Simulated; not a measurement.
# Ge8Li4Dy4, a composed functional: a self-consistent calculation at fixed positions

Program: an electronic-structure code (development build), plane waves with its own PAW datasets. The cell is a known structure type with other elements put in, at an estimated volume. It was generated, and needn't be a real material.

## Input

Lengths are in Å, energies in eV and positions fractional. Keys for the starting density, mixing and convergence are left out.

```yaml
crystal:
  lattice:
    - [8.232578, 0.0, 0.0]
    - [0.0, 4.009174, 0.0]
    - [0.0, 0.0, 10.986972]
  atoms:
    - { symbol: Ge, position: [0.66, 0.25, 0.677] }
    - { symbol: Ge, position: [0.84, 0.75, 0.177] }
    - { symbol: Ge, position: [0.16, 0.25, 0.823] }
    - { symbol: Ge, position: [0.34, 0.75, 0.323] }
    - { symbol: Li, position: [0.995, 0.25, 0.617] }
    - { symbol: Li, position: [0.505, 0.75, 0.117] }
    - { symbol: Li, position: [0.495, 0.25, 0.883] }
    - { symbol: Li, position: [0.005, 0.75, 0.383] }
    - { symbol: Ge, position: [0.227, 0.25, 0.437] }
    - { symbol: Ge, position: [0.273, 0.75, 0.937] }
    - { symbol: Ge, position: [0.727, 0.25, 0.063] }
    - { symbol: Ge, position: [0.773, 0.75, 0.563] }
    - { symbol: Dy, position: [0.135, 0.25, 0.135] }
    - { symbol: Dy, position: [0.365, 0.75, 0.635] }
    - { symbol: Dy, position: [0.635, 0.25, 0.365] }
    - { symbol: Dy, position: [0.865, 0.75, 0.865] }
kpoints:
  mp_grid: { grid: [3, 5, 2], shift: [0.0, 0.5, 0.0] }
magnetization:
  spin_polarized: false
scf:
  occupations: { method: fermi_dirac }
  lower_state_search: "off"
hamiltonian:
  pseudopotentials: { kind: paw }
  xc: { exchange: pbe, correlation: pbe }
basis:
  ecutwfc: 420
```

## Result

- Free energy: -77595.4937 eV per cell, -4849.7184 eV per atom (its zero depends on the PAW datasets)
- Energy extrapolated to zero smearing: -77593.8641 eV per cell
- Valence electrons: 204
- k-points at the start of the run: 12
- Spin: not polarised

Electrons near each atom are the smooth valence density's integral over a sphere (radii in Å: Ge 1.40, Li 1.40, Dy 1.40). The spheres may overlap, only waves up to 11 Å⁻¹ are summed, and the values aren't ionic charges.

| Atom | Electrons |
|---|---|
| Ge 1 | 12.95 |
| Ge 2 | 12.95 |
| Ge 3 | 12.95 |
| Ge 4 | 12.95 |
| Li 5 | 2.70 |
| Li 6 | 2.70 |
| Li 7 | 2.70 |
| Li 8 | 2.70 |
| Ge 9 | 12.93 |
| Ge 10 | 12.93 |
| Ge 11 | 12.93 |
| Ge 12 | 12.93 |
| Dy 13 | 17.79 |
| Dy 14 | 17.79 |
| Dy 15 | 17.79 |
| Dy 16 | 17.79 |

Long-wave Fourier components of the smooth valence density, as its integral over the cell times exp(-iG·r), in electrons:

| h k l | d, Å | Re | Im |
|---|---|---|---|
| 1 0 1 | 6.588 | 28.7 | 0.00 |
| 1 0 -1 | 6.588 | 28.7 | 0.00 |
| 0 0 2 | 5.494 | -2.81 | 0.00 |
| 1 0 2 | 4.569 | 17.3 | 0.00 |
| 1 0 -2 | 4.569 | -17.3 | 0.00 |
| 2 0 0 | 4.116 | -61.1 | 0.00 |
| 2 0 1 | 3.855 | -13.5 | 0.00 |
| 2 0 -1 | 3.855 | 13.5 | 0.00 |
| 0 1 1 | 3.766 | -15.4 | 0.00 |
| 0 1 -1 | 3.766 | 15.4 | 0.00 |
| 1 1 1 | 3.425 | -4.84 | 0.00 |
| 1 1 -1 | 3.425 | -4.84 | 0.00 |
| 1 -1 1 | 3.425 | 4.84 | 0.00 |
| 1 -1 -1 | 3.425 | 4.84 | 0.00 |

This state isn't known to be the ground state.
